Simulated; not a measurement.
# PtO, PBE: a self-consistent calculation at fixed positions

Program: an electronic-structure code (development build), plane waves with its own PAW datasets. The cell matches entry 1522314 of the Crystallography Open Database, at 1.020 times its volume per atom.

## Input

Lengths are in Å, energies in eV and positions fractional. Keys for the starting density, mixing and convergence are left out.

```yaml
crystal:
  lattice:
    - [0.0, 2.591708, 2.591708]
    - [2.591708, 0.0, 2.591708]
    - [2.591708, 2.591708, 0.0]
  atoms:
    - { symbol: Pt, position: [0.0, 0.0, 0.0] }
    - { symbol: O, position: [0.5, 0.5, 0.5] }
kpoints:
  mp_grid: { grid: [6, 6, 6], shift: [0.0, 0.0, 0.0] }
magnetization:
  spin_polarized: false
scf:
  occupations: { method: fermi_dirac }
  lower_state_search: "off"
hamiltonian:
  pseudopotentials: { kind: paw }
  xc: pbe
basis:
  ecutwfc: 420
```

## Result

- Free energy: -13085.6132 eV per cell, -6542.8066 eV per atom (its zero depends on the PAW datasets)
- Energy extrapolated to zero smearing: -13085.5700 eV per cell
- Valence electrons: 24
- k-points at the start of the run: 16
- Spin: not polarised

Electrons near each atom are the smooth valence density's integral over a sphere (radii in Å: Pt 1.40, O 0.95). The spheres may overlap, only waves up to 11 Å⁻¹ are summed, and the values aren't ionic charges.

| Atom | Electrons |
|---|---|
| Pt 1 | 16.31 |
| O 2 | 5.28 |

Long-wave Fourier components of the smooth valence density, as the integral over the cell of the density times exp(-iG·r), in electrons:

| h k l | d, Å | Re | Im |
|---|---|---|---|
| 0 0 1 | 2.993 | 6.43 | 0.00 |
| 0 1 0 | 2.993 | 6.43 | 0.00 |
| 1 0 0 | 2.993 | 6.43 | 0.00 |
| 1 1 1 | 2.993 | 6.43 | 0.00 |
| 0 1 1 | 2.592 | 13.1 | 0.00 |
| 1 0 1 | 2.592 | 13.1 | 0.00 |
| 1 1 0 | 2.592 | 13.1 | 0.00 |
| 0 1 -1 | 1.833 | 8.04 | 0.00 |
| 1 0 -1 | 1.833 | 8.04 | 0.00 |
| 1 1 2 | 1.833 | 8.04 | 0.00 |
| 1 2 1 | 1.833 | 8.04 | 0.00 |
| 1 -1 0 | 1.833 | 8.04 | 0.00 |
| 2 1 1 | 1.833 | 8.04 | 0.00 |
| 0 1 2 | 1.563 | 1.91 | 0.00 |

This state isn't known to be the ground state.
